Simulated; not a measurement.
# F6AgSn, a composed functional: a self-consistent calculation at fixed positions

Program: an electronic-structure code (development build), plane waves with its own PAW datasets. The cell is a slab in vacuum. It was generated, and needn't be a real material.

## Input

Lengths are in Å, energies in eV and positions fractional. Keys for the starting density, mixing and convergence are left out.

```yaml
crystal:
  lattice:
    - [5.153737, 0.0, 0.0]
    - [-2.726972, -4.370907, 0.0]
    - [0.0, 0.0, 20.79311713]
  atoms:
    - { symbol: F, position: [0.369978, 0.10078, 0.52720095] }
    - { symbol: F, position: [0.930129, 0.708191, 0.41720176] }
    - { symbol: F, position: [0.970291, 0.448626, 0.51860734] }
    - { symbol: F, position: [0.326249, 0.387299, 0.42077471] }
    - { symbol: F, position: [0.652984, 0.716124, 0.52169772] }
    - { symbol: F, position: [0.668887, 0.12722, 0.40878912] }
    - { symbol: Ag, position: [0.352423, 0.784882, 0.59121088] }
    - { symbol: Sn, position: [0.654599, 0.423113, 0.46750106] }
kpoints:
  mp_grid: { grid: [4, 4, 1], shift: [0.0, 0.0, 0.0] }
magnetization:
  spin_polarized: false
scf:
  occupations: { method: fermi_dirac }
  lower_state_search: "off"
hamiltonian:
  pseudopotentials: { kind: paw }
  xc: { exchange: { slater: 0.56, b88: 0.44 }, correlation: vwn5 }
efield:
  axis: 3
  dipole_correction: true
basis:
  ecutwfc: 420
```

## Result

- Free energy: -18350.1302 eV per cell, -2293.7663 eV per atom (its zero depends on the PAW datasets)
- Energy extrapolated to zero smearing: -18349.9891 eV per cell
- Valence electrons: 75
- k-points at the start of the run: 10
- Spin: not polarised

Electrons near each atom are the smooth valence density's integral over a sphere (radii in Å: F 0.96, Ag 1.40, Sn 1.40). The spheres may overlap, only waves up to 11 Å⁻¹ are summed, and the values aren't ionic charges.

| Atom | Electrons |
|---|---|
| F 1 | 6.74 |
| F 2 | 6.76 |
| F 3 | 6.74 |
| F 4 | 6.65 |
| F 5 | 6.75 |
| F 6 | 6.56 |
| Ag 7 | 17.82 |
| Sn 8 | 13.85 |

Long-wave Fourier components of the smooth valence density, as its integral over the cell times exp(-iG·r), in electrons:

| h k l | d, Å | Re | Im |
|---|---|---|---|
| 0 0 1 | 20.793 | -68.0 | -0.41 |
| 0 0 2 | 10.397 | 49.4 | 0.96 |
| 0 0 3 | 6.931 | -25.4 | -1.53 |
| 0 0 4 | 5.198 | 3.19 | 1.65 |
| 1 -1 0 | 4.506 | -13.2 | -9.03 |
| 1 -1 1 | 4.404 | 4.89 | 1.46 |
| 1 -1 -1 | 4.404 | 16.7 | 17.4 |
| 1 0 0 | 4.372 | -16.8 | 0.44 |
| 0 1 0 | 4.371 | -9.89 | 8.19 |
| 1 0 1 | 4.279 | 24.8 | -5.76 |
| 1 0 -1 | 4.279 | 5.17 | 2.44 |
| 0 1 1 | 4.277 | -0.21 | -1.98 |
| 0 1 -1 | 4.277 | 20.4 | -10.6 |
| 0 0 5 | 4.159 | 11.4 | -0.79 |

This state isn't known to be the ground state.
